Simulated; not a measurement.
# Zr, a composed functional: a self-consistent calculation at fixed positions

Program: an electronic-structure code (development build), plane waves with its own PAW datasets. The system is an isolated atom, molecule or cluster in a periodic box.

## Input

Lengths are in Å, energies in eV and positions fractional. Keys for the starting density, mixing and convergence are left out.

```yaml
crystal:
  lattice:
    - [8.140204, 0.0, 0.0]
    - [0.0, 7.758358, 0.0]
    - [0.0, 0.0, 7.935321]
  atoms:
    - { symbol: Zr, position: [0.5, 0.5, 0.5], spin: 2.0 }
kpoints:
  mp_grid: { grid: [1, 1, 1], shift: [0.0, 0.0, 0.0] }
magnetization:
  spin_polarized: true
scf:
  occupations: { method: fermi_dirac }
hamiltonian:
  pseudopotentials: { kind: paw }
  xc: { exchange: { rpw86: 0.77, slater: 0.23 }, correlation: pbe }
basis:
  ecutwfc: 420
```

## Result

- Free energy: -4173.0943 eV per cell, -4173.0943 eV per atom (its zero depends on the PAW datasets)
- Energy extrapolated to zero smearing: -4173.0105 eV per cell
- Valence electrons: 12
- k-points at the start of the run: 1
- Spin: collinear
- Total spin moment of the cell: about 2.3 μB

Electrons near each atom are the smooth valence density's integral over a sphere (radii in Å: Zr 1.40). The spheres may overlap, only waves up to 11 Å⁻¹ are summed, and the values aren't ionic charges. The spin moments are the program's own, from other spheres that don't overlap.

| Atom | Electrons | Spin moment, μB |
|---|---|---|
| Zr 1 | 9.72 | 2.32 |

Long-wave Fourier components of the smooth valence density, as its integral over the cell times exp(-iG·r), in electrons:

| h k l | d, Å | Re | Im |
|---|---|---|---|
| 1 0 0 | 8.140 | -10.5 | 0.00 |
| 0 0 1 | 7.935 | -10.4 | 0.00 |
| 0 1 0 | 7.758 | -10.4 | 0.00 |
| 1 0 1 | 5.682 | 9.31 | 0.00 |
| 1 0 -1 | 5.682 | 9.31 | 0.00 |
| 1 1 0 | 5.616 | 9.26 | 0.00 |
| 1 -1 0 | 5.616 | 9.26 | 0.00 |
| 0 1 1 | 5.548 | 9.20 | 0.00 |
| 0 1 -1 | 5.548 | 9.20 | 0.00 |
| 1 1 1 | 4.584 | -8.31 | 0.00 |
| 1 1 -1 | 4.584 | -8.31 | 0.00 |
| 1 -1 1 | 4.584 | -8.31 | 0.00 |
| 1 -1 -1 | 4.584 | -8.31 | 0.00 |
| 2 0 0 | 4.070 | 7.81 | 0.00 |

This state isn't known to be the ground state.
